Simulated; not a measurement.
# CoBe, PBE: a self-consistent calculation at fixed positions

Program: an electronic-structure code (development build), plane waves with its own PAW datasets. The cell is a known structure type with other elements put in, at an estimated volume. It was generated, and needn't be a real material.

## Input

Lengths are in Å, energies in eV and positions fractional. Keys for the starting density, mixing and convergence are left out.

```yaml
crystal:
  lattice:
    - [3.194553, 0.0, 0.0]
    - [0.0, 3.194553, 0.0]
    - [0.0, 0.0, 3.194553]
  atoms:
    - { symbol: Co, position: [0.5, 0.5, 0.5] }
    - { symbol: Be, position: [0.0, 0.0, 0.0] }
kpoints:
  mp_grid: { grid: [6, 6, 6], shift: [0.5, 0.5, 0.5] }
magnetization:
  spin_polarized: false
scf:
  occupations: { method: gaussian, width: 0.0697 }
  lower_state_search: "off"
hamiltonian:
  pseudopotentials: { kind: paw }
  xc: pbe
basis:
  ecutwfc: 420
```

## Result

- Free energy: -5216.7417 eV per cell, -2608.3709 eV per atom (its zero depends on the PAW datasets)
- Energy extrapolated to zero smearing: -5216.7370 eV per cell
- Valence electrons: 19
- k-points at the start of the run: 10
- Spin: not polarised

Electrons near each atom are the smooth valence density's integral over a sphere (radii in Å: Co 1.39, Be 1.31). The spheres may overlap, only waves up to 11 Å⁻¹ are summed, and the values aren't ionic charges.

| Atom | Electrons |
|---|---|
| Co 1 | 16.06 |
| Be 2 | 1.30 |

Long-wave Fourier components of the smooth valence density, as its integral over the cell times exp(-iG·r), in electrons:

| h k l | d, Å | Re | Im |
|---|---|---|---|
| 0 0 1 | 3.195 | -12.4 | 0.00 |
| 0 1 0 | 3.195 | -12.4 | 0.00 |
| 1 0 0 | 3.195 | -12.4 | 0.00 |
| 0 1 1 | 2.259 | 10.6 | 0.00 |
| 0 1 -1 | 2.259 | 10.6 | 0.00 |
| 1 0 1 | 2.259 | 10.6 | 0.00 |
| 1 0 -1 | 2.259 | 10.6 | 0.00 |
| 1 1 0 | 2.259 | 10.6 | 0.00 |
| 1 -1 0 | 2.259 | 10.6 | 0.00 |
| 1 1 1 | 1.844 | -8.98 | 0.00 |
| 1 1 -1 | 1.844 | -8.98 | 0.00 |
| 1 -1 1 | 1.844 | -8.98 | 0.00 |
| 1 -1 -1 | 1.844 | -8.98 | 0.00 |
| 0 0 2 | 1.597 | 7.64 | 0.00 |

This state isn't known to be the ground state.
